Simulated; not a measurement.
# Ga2Ni2Gd, PBE: a self-consistent calculation at fixed positions

Program: an electronic-structure code (development build), plane waves with its own PAW datasets. The cell is disordered. It was generated, and needn't be a real material.

## Input

Lengths are in Å, energies in eV and positions fractional. Keys for the starting density, mixing and convergence are left out.

```yaml
crystal:
  lattice:
    - [4.184762, -0.833238, 0.531318]
    - [-0.767316, 4.024112, 0.214058]
    - [-0.076765, 0.30029, 5.278652]
  atoms:
    - { symbol: Ga, position: [0.580595, 0.890722, 0.035955] }
    - { symbol: Ga, position: [0.328684, 0.210018, 0.321512] }
    - { symbol: Ni, position: [0.944723, 0.438124, 0.144355] }
    - { symbol: Ni, position: [0.190274, 0.130944, 0.89024] }
    - { symbol: Gd, position: [0.837045, 0.575431, 0.6381] }
kpoints:
  mp_grid: { grid: [5, 5, 4], shift: [0.5, 0.0, 0.0] }
magnetization:
  spin_polarized: false
scf:
  occupations: { method: fermi_dirac }
  lower_state_search: "off"
hamiltonian:
  pseudopotentials: { kind: paw }
  xc: pbe
basis:
  ecutwfc: 420
```

## Result

- Free energy: -28572.0979 eV per cell, -5714.4196 eV per atom (its zero depends on the PAW datasets)
- Energy extrapolated to zero smearing: -28571.6607 eV per cell
- Valence electrons: 80
- k-points at the start of the run: 51
- Spin: not polarised

Electrons near each atom are the smooth valence density's integral over a sphere (radii in Å: Ga 1.40, Ni 1.38, Gd 1.40). The spheres may overlap, only waves up to 11 Å⁻¹ are summed, and the values aren't ionic charges.

| Atom | Electrons |
|---|---|
| Ga 1 | 12.29 |
| Ga 2 | 12.25 |
| Ni 3 | 17.81 |
| Ni 4 | 17.79 |
| Gd 5 | 15.95 |

Long-wave Fourier components of the smooth valence density, as its integral over the cell times exp(-iG·r), in electrons:

| h k l | d, Å | Re | Im |
|---|---|---|---|
| 0 0 1 | 5.196 | 19.2 | -4.00 |
| 1 0 0 | 3.957 | 12.6 | -2.11 |
| 0 1 0 | 3.770 | -4.35 | -14.4 |
| 1 -1 0 | 3.467 | 1.72 | -14.0 |
| 1 0 1 | 3.403 | 0.49 | -2.10 |
| 0 1 1 | 3.310 | 3.50 | 0.27 |
| 1 0 -1 | 2.943 | 3.62 | -7.68 |
| 1 -1 -1 | 2.903 | -11.9 | 1.13 |
| 1 -1 1 | 2.865 | 3.50 | 26.5 |
| 0 1 -1 | 2.845 | 18.6 | -9.50 |
| 0 0 2 | 2.598 | 0.17 | -5.96 |
| 1 0 2 | 2.338 | 22.1 | -7.20 |
| 1 1 0 | 2.323 | -35.7 | -22.2 |
| 0 1 2 | 2.317 | 25.2 | 32.1 |

This state isn't known to be the ground state.
